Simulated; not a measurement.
# Mg5Br2, a composed functional: a self-consistent calculation at fixed positions

Program: an electronic-structure code (development build), plane waves with its own PAW datasets. The cell is a crystal's, with a point defect. It was generated, and needn't be a real material.

## Input

Lengths are in Å, energies in eV and positions fractional. Keys for the starting density, mixing and convergence are left out.

```yaml
crystal:
  lattice:
    - [3.416687, 4.980191, -0.008049]
    - [3.381577, -4.956355, 0.024588]
    - [-0.011052, 0.014806, -4.544443]
  atoms:
    - { symbol: Mg, position: [0.697055, 0.886695, 0.25873] }
    - { symbol: Mg, position: [0.126471, 0.307195, 0.24983] }
    - { symbol: Mg, position: [0.873192, 0.684149, 0.744592] }
    - { symbol: Br, position: [0.359669, 0.620214, 0.733076] }
    - { symbol: Br, position: [0.625527, 0.361084, 0.238448] }
    - { symbol: Mg, position: [0.819095, 0.163094, 0.743028] }
    - { symbol: Mg, position: [0.177968, 0.813463, 0.257477] }
kpoints:
  mp_grid: { grid: [2, 2, 3], shift: [0, 0, 0] }
magnetization:
  spin_polarized: false
scf:
  occupations: { method: fermi_dirac }
hamiltonian:
  pseudopotentials: { kind: paw }
  xc: { exchange: pbe, correlation: pbe, exx: { coeff: 0.424 } }
total_charge: -2
basis:
  ecutwfc: 420
```

## Result

The hybrid ran on the mesh above. Its free energy and density were then corrected to a 3×3×4 mesh, by adding the change that a PBE run showed between the two meshes.

- Free energy: -15178.7666 eV per cell, -2168.3952 eV per atom (its zero depends on the PAW datasets)
- Valence electrons: 66
- k-points at the start of the run: 8
- Spin: not polarised

Electrons near each atom are the smooth valence density's integral over a sphere (radii in Å: Mg 1.40, Br 1.40). The spheres may overlap, only waves up to 11 Å⁻¹ are summed, and the values aren't ionic charges.

| Atom | Electrons |
|---|---|
| Mg 1 | 9.20 |
| Mg 2 | 9.09 |
| Mg 3 | 9.12 |
| Br 4 | 6.28 |
| Br 5 | 6.28 |
| Mg 6 | 9.17 |
| Mg 7 | 9.10 |

Long-wave Fourier components of the smooth valence density, as its integral over the cell times exp(-iG·r), in electrons:

| h k l | d, Å | Re | Im |
|---|---|---|---|
| 1 0 0 | 5.629 | 9.91 | 8.15 |
| 0 1 0 | 5.592 | 0.69 | 5.74 |
| 1 -1 0 | 4.968 | -1.20 | 8.54 |
| 0 0 1 | 4.544 | -1.64 | -8.35 |
| 0 1 -1 | 3.540 | 0.55 | 4.45 |
| 1 0 -1 | 3.537 | 11.6 | -2.69 |
| 1 0 1 | 3.535 | -12.2 | 2.50 |
| 0 1 1 | 3.514 | -1.33 | -6.48 |
| 1 1 0 | 3.399 | 1.57 | 5.46 |
| 1 -1 1 | 3.364 | 2.03 | -2.95 |
| 1 -1 -1 | 3.342 | -1.73 | 1.43 |
| 2 -1 0 | 2.986 | -3.21 | 0.94 |
| 1 -2 0 | 2.969 | -17.1 | 5.78 |
| 2 0 0 | 2.815 | -14.5 | -4.30 |

This state isn't known to be the ground state.
